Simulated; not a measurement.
# Ag4P4Eu4, PBE: a self-consistent calculation at fixed positions

Program: an electronic-structure code (development build), plane waves with its own PAW datasets. The cell is strained, with displaced atoms. It was generated, and needn't be a real material.

## Input

Lengths are in Å, energies in eV and positions fractional. Keys for the starting density, mixing and convergence are left out.

```yaml
crystal:
  lattice:
    - [6.650025, 3.861667, 0.021225]
    - [-2.202267, 3.836712, 0.007319]
    - [2.236625, 3.872042, 8.081314]
  atoms:
    - { symbol: Ag, position: [0.302787, 0.617253, 0.748458] }
    - { symbol: Ag, position: [0.79027, 0.129588, 0.748803] }
    - { symbol: Ag, position: [0.207155, 0.886543, 0.252499] }
    - { symbol: Ag, position: [0.711174, 0.374335, 0.243052] }
    - { symbol: P, position: [0.046782, 0.375491, 0.248152] }
    - { symbol: P, position: [0.545944, 0.877246, 0.247581] }
    - { symbol: P, position: [0.459996, 0.125425, 0.746995] }
    - { symbol: P, position: [0.954394, 0.615575, 0.755106] }
    - { symbol: Eu, position: [0.995275, 0.982438, 0.997092] }
    - { symbol: Eu, position: [0.50074, 0.504165, 0.000418] }
    - { symbol: Eu, position: [0.250506, 0.2506, 0.50076] }
    - { symbol: Eu, position: [0.744989, 0.754125, 0.501615] }
kpoints:
  mp_grid: { grid: [3, 4, 3], shift: [0.0, 0.0, 0.5] }
magnetization:
  spin_polarized: false
scf:
  occupations: { method: fermi_dirac }
  lower_state_search: "off"
hamiltonian:
  pseudopotentials: { kind: paw }
  xc: pbe
basis:
  ecutwfc: 420
```

## Result

- Free energy: -68433.1183 eV per cell, -5702.7599 eV per atom (its zero depends on the PAW datasets)
- Energy extrapolated to zero smearing: -68431.3123 eV per cell
- Valence electrons: 164
- k-points at the start of the run: 19
- Spin: not polarised

Electrons near each atom are the smooth valence density's integral over a sphere (radii in Å: Ag 1.40, P 1.39, Eu 1.40). The spheres may overlap, only waves up to 11 Å⁻¹ are summed, and the values aren't ionic charges.

| Atom | Electrons |
|---|---|
| Ag 1 | 18.20 |
| Ag 2 | 18.20 |
| Ag 3 | 18.19 |
| Ag 4 | 18.19 |
| P 5 | 4.47 |
| P 6 | 4.48 |
| P 7 | 4.51 |
| P 8 | 4.45 |
| Eu 9 | 14.70 |
| Eu 10 | 14.70 |
| Eu 11 | 14.69 |
| Eu 12 | 14.70 |

Long-wave Fourier components of the smooth valence density, as its integral over the cell times exp(-iG·r), in electrons:

| h k l | d, Å | Re | Im |
|---|---|---|---|
| 0 0 1 | 8.067 | 0.37 | 0.48 |
| 1 0 1 | 6.957 | -0.09 | 0.15 |
| 1 0 0 | 6.927 | -1.45 | 1.14 |
| 1 0 2 | 4.419 | 2.13 | 1.32 |
| 1 0 -1 | 4.396 | 0.84 | 2.73 |
| 0 1 1 | 4.270 | -1.07 | -0.38 |
| 0 1 0 | 4.263 | 0.05 | -0.18 |
| 0 0 2 | 4.034 | -23.5 | -1.42 |
| 2 0 1 | 3.845 | 9.95 | 2.20 |
| 1 1 1 | 3.843 | 11.4 | 1.85 |
| 1 -1 0 | 3.826 | 13.3 | 0.22 |
| 2 0 2 | 3.478 | 38.9 | 0.14 |
| 1 1 2 | 3.477 | -39.7 | 2.21 |
| 2 0 0 | 3.463 | -39.1 | 1.39 |

This state isn't known to be the ground state.
